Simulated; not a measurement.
# CF3H, PBE: a self-consistent calculation at fixed positions

Program: an electronic-structure code (development build), plane waves with its own PAW datasets. The system is an isolated atom, molecule or cluster in a periodic box.

## Input

Lengths are in Å, energies in eV and positions fractional. Keys for the starting density, mixing and convergence are left out.

```yaml
crystal:
  lattice:
    - [9.572949, 0.0, 0.0]
    - [0.0, 9.969836, 0.0]
    - [0.0, 0.0, 9.942486]
  atoms:
    - { symbol: C, position: [0.501395829, 0.500694533, 0.526737751] }
    - { symbol: F, position: [0.582544017, 0.400837566, 0.523960592] }
    - { symbol: F, position: [0.508583243, 0.528284137, 0.401940193] }
    - { symbol: F, position: [0.573740306, 0.599162434, 0.598059807] }
    - { symbol: H, position: [0.417455983, 0.493023812, 0.567604961] }
kpoints:
  mp_grid: { grid: [1, 1, 1], shift: [0.0, 0.0, 0.0] }
magnetization:
  spin_polarized: false
scf:
  occupations: { method: fermi_dirac, width: 0.0747 }
  lower_state_search: "off"
hamiltonian:
  pseudopotentials: { kind: paw }
  xc: pbe
basis:
  ecutwfc: 420
```

## Result

- Free energy: -2689.0336 eV per cell, -537.8067 eV per atom (its zero depends on the PAW datasets)
- Energy extrapolated to zero smearing: -2689.0336 eV per cell
- Valence electrons: 26
- k-points at the start of the run: 1
- Spin: not polarised

Electrons near each atom are the smooth valence density's integral over a sphere (radii in Å: C 1.06, F 0.96, H 0.66). The spheres may overlap, only waves up to 11 Å⁻¹ are summed, and the values aren't ionic charges.

| Atom | Electrons |
|---|---|
| C 1 | 6.42 |
| F 2 | 6.98 |
| F 3 | 6.96 |
| F 4 | 6.82 |
| H 5 | 1.17 |

Long-wave Fourier components of the smooth valence density, as its integral over the cell times exp(-iG·r), in electrons:

| h k l | d, Å | Re | Im |
|---|---|---|---|
| 0 1 0 | 9.970 | -22.4 | 1.25 |
| 0 0 1 | 9.943 | -22.4 | 2.01 |
| 1 0 0 | 9.573 | -23.4 | 6.54 |
| 0 1 1 | 7.040 | 18.3 | -1.36 |
| 0 1 -1 | 7.040 | 20.3 | 0.76 |
| 1 1 0 | 6.905 | 20.4 | -6.46 |
| 1 -1 0 | 6.905 | 20.2 | -3.85 |
| 1 0 1 | 6.896 | 18.2 | -7.08 |
| 1 0 -1 | 6.896 | 22.0 | -4.39 |
| 1 1 1 | 5.671 | -15.6 | 4.83 |
| 1 1 -1 | 5.671 | -20.1 | 5.10 |
| 1 -1 1 | 5.671 | -16.4 | 5.28 |
| 1 -1 -1 | 5.671 | -17.6 | 2.83 |
| 0 2 0 | 4.985 | 13.8 | -2.24 |

This state isn't known to be the ground state.
